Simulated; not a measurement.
# Rh3Pa, PBE: a self-consistent calculation at fixed positions

Program: an electronic-structure code (development build), plane waves with its own PAW datasets. The cell matches entry 1523566 of the Crystallography Open Database, at 1.036 times its volume per atom.

## Input

Lengths are in Å, energies in eV and positions fractional. Keys for the starting density, mixing and convergence are left out.

```yaml
crystal:
  lattice:
    - [4.084687, 0.0, 0.0]
    - [0.0, 4.084687, 0.0]
    - [0.0, 0.0, 4.084687]
  atoms:
    - { symbol: Rh, position: [0.0, 0.5, 0.5] }
    - { symbol: Rh, position: [0.5, 0.0, 0.5] }
    - { symbol: Rh, position: [0.5, 0.5, 0.0] }
    - { symbol: Pa, position: [0.0, 0.0, 0.0] }
kpoints:
  mp_grid: { grid: [5, 5, 5], shift: [0.5, 0.5, 0.5] }
magnetization:
  spin_polarized: false
scf:
  occupations: { method: methfessel_paxton, width: 0.1165 }
  lower_state_search: "off"
hamiltonian:
  pseudopotentials: { kind: paw }
  xc: pbe
basis:
  ecutwfc: 420
```

## Result

- Free energy: -32859.9764 eV per cell, -8214.9941 eV per atom (its zero depends on the PAW datasets)
- Energy extrapolated to zero smearing: -32859.9745 eV per cell
- Valence electrons: 64
- k-points at the start of the run: 10
- Spin: not polarised

Electrons near each atom are the smooth valence density's integral over a sphere (radii in Å: Rh 1.40, Pa 1.40). The spheres may overlap, only waves up to 11 Å⁻¹ are summed, and the values aren't ionic charges.

| Atom | Electrons |
|---|---|
| Rh 1 | 16.34 |
| Rh 2 | 16.34 |
| Rh 3 | 16.34 |
| Pa 4 | 9.89 |

Long-wave Fourier components of the smooth valence density, as its integral over the cell times exp(-iG·r), in electrons:

| h k l | d, Å | Re | Im |
|---|---|---|---|
| 0 0 1 | 4.085 | -5.85 | 0.00 |
| 0 1 0 | 4.085 | -5.85 | 0.00 |
| 1 0 0 | 4.085 | -5.85 | 0.00 |
| 0 1 1 | 2.888 | -6.02 | 0.00 |
| 0 1 -1 | 2.888 | -6.02 | 0.00 |
| 1 0 1 | 2.888 | -6.02 | 0.00 |
| 1 0 -1 | 2.888 | -6.02 | 0.00 |
| 1 1 0 | 2.888 | -6.02 | 0.00 |
| 1 -1 0 | 2.888 | -6.02 | 0.00 |
| 1 1 1 | 2.358 | 27.7 | 0.00 |
| 1 1 -1 | 2.358 | 27.7 | 0.00 |
| 1 -1 1 | 2.358 | 27.7 | 0.00 |
| 1 -1 -1 | 2.358 | 27.7 | 0.00 |
| 0 0 2 | 2.042 | 22.3 | 0.00 |

This state isn't known to be the ground state.
